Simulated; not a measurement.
# Li2InVCl6, PBE: a self-consistent calculation at fixed positions

Program: an electronic-structure code (development build), plane waves with its own PAW datasets. The cell is a known structure type with other elements put in, then strained and with its atoms displaced. It was generated, and needn't be a real material.

## Input

Lengths are in Å, energies in eV and positions fractional. Keys for the starting density, mixing and convergence are left out.

```yaml
crystal:
  lattice:
    - [0.0336, 4.753632, 4.672369]
    - [4.850666, 0.002333, 4.703636]
    - [4.834655, 4.768888, 0.018344]
  atoms:
    - { symbol: Li, position: [0.257659, 0.261139, 0.243543], spin: 0.0 }
    - { symbol: Li, position: [0.745884, 0.75079, 0.763365], spin: 0.0 }
    - { symbol: In, position: [0.010295, 0.993053, 0.989335], spin: 0.0 }
    - { symbol: V, position: [0.504763, 0.4973, 0.497343], spin: 2.0 }
    - { symbol: Cl, position: [0.770274, 0.234391, 0.244059], spin: 0.0 }
    - { symbol: Cl, position: [0.236068, 0.74972, 0.240939], spin: 0.0 }
    - { symbol: Cl, position: [0.237951, 0.766635, 0.753012], spin: 0.0 }
    - { symbol: Cl, position: [0.752682, 0.236288, 0.762923], spin: 0.0 }
    - { symbol: Cl, position: [0.253496, 0.22657, 0.756503], spin: 0.0 }
    - { symbol: Cl, position: [0.750942, 0.759587, 0.244283], spin: 0.0 }
kpoints:
  mp_grid: { grid: [4, 3, 4], shift: [0.0, 0.0, 0.5] }
magnetization:
  spin_polarized: true
scf:
  occupations: { method: fermi_dirac }
hamiltonian:
  pseudopotentials: { kind: paw }
  xc: pbe
basis:
  ecutwfc: 420
```

## Result

- Free energy: -15403.4754 eV per cell, -1540.3475 eV per atom (its zero depends on the PAW datasets)
- Energy extrapolated to zero smearing: -15403.4495 eV per cell
- Valence electrons: 74
- k-points at the start of the run: 24
- Spin: collinear
- Total spin moment of the cell: about 3.8 μB

Electrons near each atom are the smooth valence density's integral over a sphere (radii in Å: Li 1.40, In 1.40, V 1.40, Cl 1.28). The spheres may overlap, only waves up to 11 Å⁻¹ are summed, and the values aren't ionic charges. The spin moments are the program's own, from other spheres that don't overlap.

| Atom | Electrons | Spin moment, μB |
|---|---|---|
| Li 1 | 2.11 | 0.00 |
| Li 2 | 2.11 | 0.00 |
| In 3 | 12.23 | 0.06 |
| V 4 | 12.17 | 2.62 |
| Cl 5 | 6.33 | 0.02 |
| Cl 6 | 6.38 | 0.02 |
| Cl 7 | 6.40 | 0.02 |
| Cl 8 | 6.37 | 0.03 |
| Cl 9 | 6.41 | 0.03 |
| Cl 10 | 6.39 | 0.03 |

Long-wave Fourier components of the smooth valence density, as its integral over the cell times exp(-iG·r), in electrons:

| h k l | d, Å | Re | Im |
|---|---|---|---|
| 1 1 1 | 5.510 | 1.41 | 0.50 |
| 0 1 0 | 5.507 | 2.19 | 0.34 |
| 0 0 1 | 5.482 | 1.32 | 0.48 |
| 1 0 0 | 5.458 | 0.97 | -0.32 |
| 0 1 1 | 4.826 | 27.3 | 2.47 |
| 1 0 1 | 4.760 | 27.2 | -0.58 |
| 1 1 0 | 4.679 | 27.0 | 0.09 |
| 1 1 2 | 3.395 | 12.7 | 0.62 |
| 1 -1 0 | 3.383 | 12.8 | -1.44 |
| 1 2 1 | 3.377 | 12.7 | 1.04 |
| 1 0 -1 | 3.342 | 12.6 | -0.71 |
| 0 1 -1 | 3.341 | 12.7 | -1.18 |
| 2 1 1 | 3.332 | 12.7 | -2.00 |
| 1 2 2 | 2.909 | -0.47 | 0.97 |

This state isn't known to be the ground state.
